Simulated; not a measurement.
# KMgBr3, PBE: a self-consistent calculation at fixed positions

Program: an electronic-structure code (development build), plane waves with its own PAW datasets. The cell is a known structure type with other elements put in, at an estimated volume. It was generated, and needn't be a real material.

## Input

Lengths are in Å, energies in eV and positions fractional. Keys for the starting density, mixing and convergence are left out.

```yaml
crystal:
  lattice:
    - [5.648533, 0.0, 0.0]
    - [0.0, 5.648533, 0.0]
    - [0.0, 0.0, 5.648533]
  atoms:
    - { symbol: K, position: [0.0, 0.0, 0.0] }
    - { symbol: Mg, position: [0.5, 0.5, 0.5] }
    - { symbol: Br, position: [0.0, 0.5, 0.5] }
    - { symbol: Br, position: [0.5, 0.0, 0.5] }
    - { symbol: Br, position: [0.5, 0.5, 0.0] }
kpoints:
  mp_grid: { grid: [3, 3, 3], shift: [0.0, 0.0, 0.0] }
magnetization:
  spin_polarized: false
scf:
  occupations: { method: gaussian, width: 0.2259 }
  lower_state_search: "off"
hamiltonian:
  pseudopotentials: { kind: paw }
  xc: pbe
basis:
  ecutwfc: 420
```

## Result

- Free energy: -11818.6529 eV per cell, -2363.7306 eV per atom (its zero depends on the PAW datasets)
- Energy extrapolated to zero smearing: -11818.6529 eV per cell
- Valence electrons: 40
- k-points at the start of the run: 4
- Spin: not polarised

Electrons near each atom are the smooth valence density's integral over a sphere (radii in Å: K 1.40, Mg 1.40, Br 1.40). The spheres may overlap, only waves up to 11 Å⁻¹ are summed, and the values aren't ionic charges.

| Atom | Electrons |
|---|---|
| K 1 | 7.76 |
| Mg 2 | 8.61 |
| Br 3 | 6.07 |
| Br 4 | 6.07 |
| Br 5 | 6.07 |

Long-wave Fourier components of the smooth valence density, as its integral over the cell times exp(-iG·r), in electrons:

| h k l | d, Å | Re | Im |
|---|---|---|---|
| 0 0 1 | 5.649 | -6.90 | 0.00 |
| 0 1 0 | 5.649 | -6.90 | 0.00 |
| 1 0 0 | 5.649 | -6.90 | 0.00 |
| 0 1 1 | 3.994 | 9.52 | 0.00 |
| 0 1 -1 | 3.994 | 9.52 | 0.00 |
| 1 0 1 | 3.994 | 9.52 | 0.00 |
| 1 0 -1 | 3.994 | 9.52 | 0.00 |
| 1 1 0 | 3.994 | 9.52 | 0.00 |
| 1 -1 0 | 3.994 | 9.52 | 0.00 |
| 1 1 1 | 3.261 | 8.15 | 0.00 |
| 1 1 -1 | 3.261 | 8.15 | 0.00 |
| 1 -1 1 | 3.261 | 8.15 | 0.00 |
| 1 -1 -1 | 3.261 | 8.15 | 0.00 |
| 0 0 2 | 2.824 | 19.2 | 0.00 |

This state isn't known to be the ground state.
